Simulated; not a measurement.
# SrCaI4, r2SCAN: a self-consistent calculation at fixed positions

Program: an electronic-structure code (development build), plane waves with its own PAW datasets. The cell is a crystal's, with a point defect. It was generated, and needn't be a real material.

## Input

Lengths are in Å, energies in eV and positions fractional. Keys for the starting density, mixing and convergence are left out.

```yaml
crystal:
  lattice:
    - [6.830639, 3.938204, -0.020957]
    - [-2.252758, 3.896423, -0.068877]
    - [2.326164, 3.815246, 6.940036]
  atoms:
    - { symbol: Sr, position: [0.988931, 0.911403, 0.993767] }
    - { symbol: Ca, position: [0.481928, 0.431197, 0.01598] }
    - { symbol: I, position: [0.000891, 0.279096, 0.25687] }
    - { symbol: I, position: [0.522137, 0.92336, 0.300189] }
    - { symbol: I, position: [0.397679, 0.116076, 0.80047] }
    - { symbol: I, position: [0.957954, 0.715825, 0.71622] }
kpoints:
  mp_grid: { grid: [3, 4, 3], shift: [0.5, 0.0, 0.0] }
magnetization:
  spin_polarized: false
scf:
  occupations: { method: fermi_dirac }
  lower_state_search: "off"
hamiltonian:
  pseudopotentials: { kind: paw }
  xc: r2scan
basis:
  ecutwfc: 500
```

## Result

- Free energy: -35498.4959 eV per cell, -5916.4160 eV per atom (its zero depends on the PAW datasets)
- Energy extrapolated to zero smearing: -35498.4959 eV per cell
- Valence electrons: 88
- k-points at the start of the run: 19
- Spin: not polarised

Electrons near each atom are the smooth valence density's integral over a sphere (radii in Å: Sr 1.40, Ca 1.40, I 1.40). The spheres may overlap, only waves up to 11 Å⁻¹ are summed, and the values aren't ionic charges.

| Atom | Electrons |
|---|---|
| Sr 1 | 8.17 |
| Ca 2 | 8.35 |
| I 3 | 15.18 |
| I 4 | 15.14 |
| I 5 | 15.24 |
| I 6 | 15.19 |

Long-wave Fourier components of the smooth valence density, as its integral over the cell times exp(-iG·r), in electrons:

| h k l | d, Å | Re | Im |
|---|---|---|---|
| 0 0 1 | 6.982 | 12.8 | -0.94 |
| 1 0 0 | 6.882 | 2.49 | -3.51 |
| 1 0 1 | 6.850 | 3.50 | -1.64 |
| 0 1 0 | 4.321 | 15.2 | -2.30 |
| 0 1 1 | 4.245 | -12.3 | -7.43 |
| 1 0 -1 | 4.018 | -8.30 | -6.49 |
| 1 0 2 | 3.999 | -1.30 | -13.9 |
| 2 0 1 | 3.942 | -13.6 | -4.56 |
| 1 -1 0 | 3.910 | -2.39 | -10.1 |
| 1 1 1 | 3.905 | -16.0 | 2.57 |
| 0 0 2 | 3.491 | -28.7 | 8.95 |
| 1 1 0 | 3.452 | -19.8 | 2.53 |
| 1 -1 1 | 3.447 | 51.6 | 0.72 |
| 2 0 0 | 3.441 | 46.4 | 15.4 |

This state isn't known to be the ground state.
